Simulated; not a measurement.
# Co2Se2, a composed functional: a self-consistent calculation at fixed positions

Program: an electronic-structure code (development build), plane waves with its own PAW datasets. The cell is a known structure type with other elements put in, at an estimated volume. It was generated, and needn't be a real material.

## Input

Lengths are in Å, energies in eV and positions fractional. Keys for the starting density, mixing and convergence are left out.

```yaml
crystal:
  lattice:
    - [3.513216, 0.0, 0.0]
    - [-1.756608, 3.042537, 0.0]
    - [0.0, 0.0, 5.384079]
  atoms:
    - { symbol: Co, position: [0.0, 0.0, 0.0] }
    - { symbol: Co, position: [0.0, 0.0, 0.5] }
    - { symbol: Se, position: [0.33333, 0.66667, 0.25] }
    - { symbol: Se, position: [0.66666, 0.33333, 0.75] }
kpoints:
  mp_grid: { grid: [6, 6, 4], shift: [0.0, 0.0, 0.5] }
magnetization:
  spin_polarized: false
scf:
  occupations: { method: fermi_dirac, width: 0.0127 }
  lower_state_search: "off"
hamiltonian:
  pseudopotentials: { kind: paw }
  xc: { exchange: r2scan, correlation: pbe }
basis:
  ecutwfc: 500
```

## Result

- Free energy: -21217.7551 eV per cell, -5304.4388 eV per atom (its zero depends on the PAW datasets)
- Energy extrapolated to zero smearing: -21217.7523 eV per cell
- Valence electrons: 66
- k-points at the start of the run: 14
- Spin: not polarised

Electrons near each atom are the smooth valence density's integral over a sphere (radii in Å: Co 1.39, Se 1.40). The spheres may overlap, only waves up to 11 Å⁻¹ are summed, and the values aren't ionic charges.

| Atom | Electrons |
|---|---|
| Co 1 | 16.93 |
| Co 2 | 16.93 |
| Se 3 | 15.35 |
| Se 4 | 15.35 |

Long-wave Fourier components of the smooth valence density, as its integral over the cell times exp(-iG·r), in electrons:

| h k l | d, Å | Re | Im |
|---|---|---|---|
| 1 0 0 | 3.042 | 14.5 | 0.00 |
| 0 1 0 | 3.042 | 14.5 | 0.00 |
| 1 -1 0 | 3.042 | 14.5 | 0.00 |
| 0 0 2 | 2.692 | 3.68 | 0.00 |
| 1 0 1 | 2.649 | -17.3 | 0.00 |
| 1 0 -1 | 2.649 | 17.3 | 0.00 |
| 0 1 1 | 2.649 | 17.3 | 0.00 |
| 0 1 -1 | 2.649 | -17.3 | 0.00 |
| 1 -1 1 | 2.649 | 17.3 | 0.00 |
| 1 -1 -1 | 2.649 | -17.3 | 0.00 |
| 0 1 2 | 2.016 | 27.2 | 0.00 |
| 0 1 -2 | 2.016 | 27.2 | 0.00 |
| 1 0 2 | 2.016 | 27.2 | 0.00 |
| 1 0 -2 | 2.016 | 27.2 | 0.00 |

This state isn't known to be the ground state.
